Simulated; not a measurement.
# Pb2Sb2O4Cl2, a composed functional: a self-consistent calculation at fixed positions

Program: an electronic-structure code (development build), plane waves with its own PAW datasets. The cell is strained, with displaced atoms. It was generated, and needn't be a real material.

## Input

Lengths are in Å, energies in eV and positions fractional. Keys for the starting density, mixing and convergence are left out.

```yaml
crystal:
  lattice:
    - [5.443226, 0.09309, 0.036031]
    - [2.619892, -6.527922, 0.097816]
    - [-0.035034, 0.071009, -5.355737]
  atoms:
    - { symbol: Pb, position: [0.378354, 0.240022, 0.745077] }
    - { symbol: Pb, position: [0.609836, 0.769272, 0.246703] }
    - { symbol: Sb, position: [0.080789, 0.838503, 0.747559] }
    - { symbol: Sb, position: [0.919773, 0.163885, 0.248584] }
    - { symbol: O, position: [0.229945, 0.990793, 0.997531] }
    - { symbol: O, position: [0.784995, 0.993165, 0.492802] }
    - { symbol: O, position: [0.780812, 0.001623, 0.999641] }
    - { symbol: O, position: [0.214369, 0.998342, 0.502011] }
    - { symbol: Cl, position: [0.742512, 0.499829, 0.752501] }
    - { symbol: Cl, position: [0.248477, 0.494342, 0.254163] }
kpoints:
  mp_grid: { grid: [4, 3, 4], shift: [0.5, 0.5, 0.0] }
magnetization:
  spin_polarized: false
scf:
  occupations: { method: methfessel_paxton, width: 0.0251 }
  lower_state_search: "off"
hamiltonian:
  pseudopotentials: { kind: paw }
  xc: { exchange: r2scan, correlation: pbesol }
basis:
  ecutwfc: 500
```

## Result

- Free energy: -41344.5012 eV per cell, -4134.4501 eV per atom (its zero depends on the PAW datasets)
- Energy extrapolated to zero smearing: -41344.5012 eV per cell
- Valence electrons: 96
- k-points at the start of the run: 24
- Spin: not polarised

Electrons near each atom are the smooth valence density's integral over a sphere (radii in Å: Pb 1.40, Sb 1.40, O 0.95, Cl 1.28). The spheres may overlap, only waves up to 11 Å⁻¹ are summed, and the values aren't ionic charges.

| Atom | Electrons |
|---|---|
| Pb 1 | 11.73 |
| Pb 2 | 11.77 |
| Sb 3 | 13.26 |
| Sb 4 | 13.16 |
| O 5 | 5.77 |
| O 6 | 5.75 |
| O 7 | 5.77 |
| O 8 | 5.77 |
| Cl 9 | 6.23 |
| Cl 10 | 6.23 |

Long-wave Fourier components of the smooth valence density, as its integral over the cell times exp(-iG·r), in electrons:

| h k l | d, Å | Re | Im |
|---|---|---|---|
| 0 1 0 | 6.570 | 26.1 | 0.22 |
| 0 0 1 | 5.354 | -0.25 | -0.09 |
| 1 0 0 | 5.086 | 8.72 | -0.68 |
| 1 1 0 | 4.970 | 9.31 | -0.26 |
| 0 1 -1 | 4.204 | -0.50 | 0.74 |
| 0 1 1 | 4.099 | 0.48 | -0.25 |
| 1 0 -1 | 3.693 | -13.7 | 0.41 |
| 1 1 -1 | 3.684 | 12.9 | -1.11 |
| 1 0 1 | 3.682 | 12.5 | 0.70 |
| 1 1 1 | 3.603 | -12.9 | -0.28 |
| 1 -1 0 | 3.468 | 14.5 | 0.54 |
| 1 2 0 | 3.358 | 14.6 | -0.07 |
| 0 2 0 | 3.285 | 2.52 | 2.30 |
| 1 -1 1 | 2.926 | 35.0 | 1.21 |

This state isn't known to be the ground state.
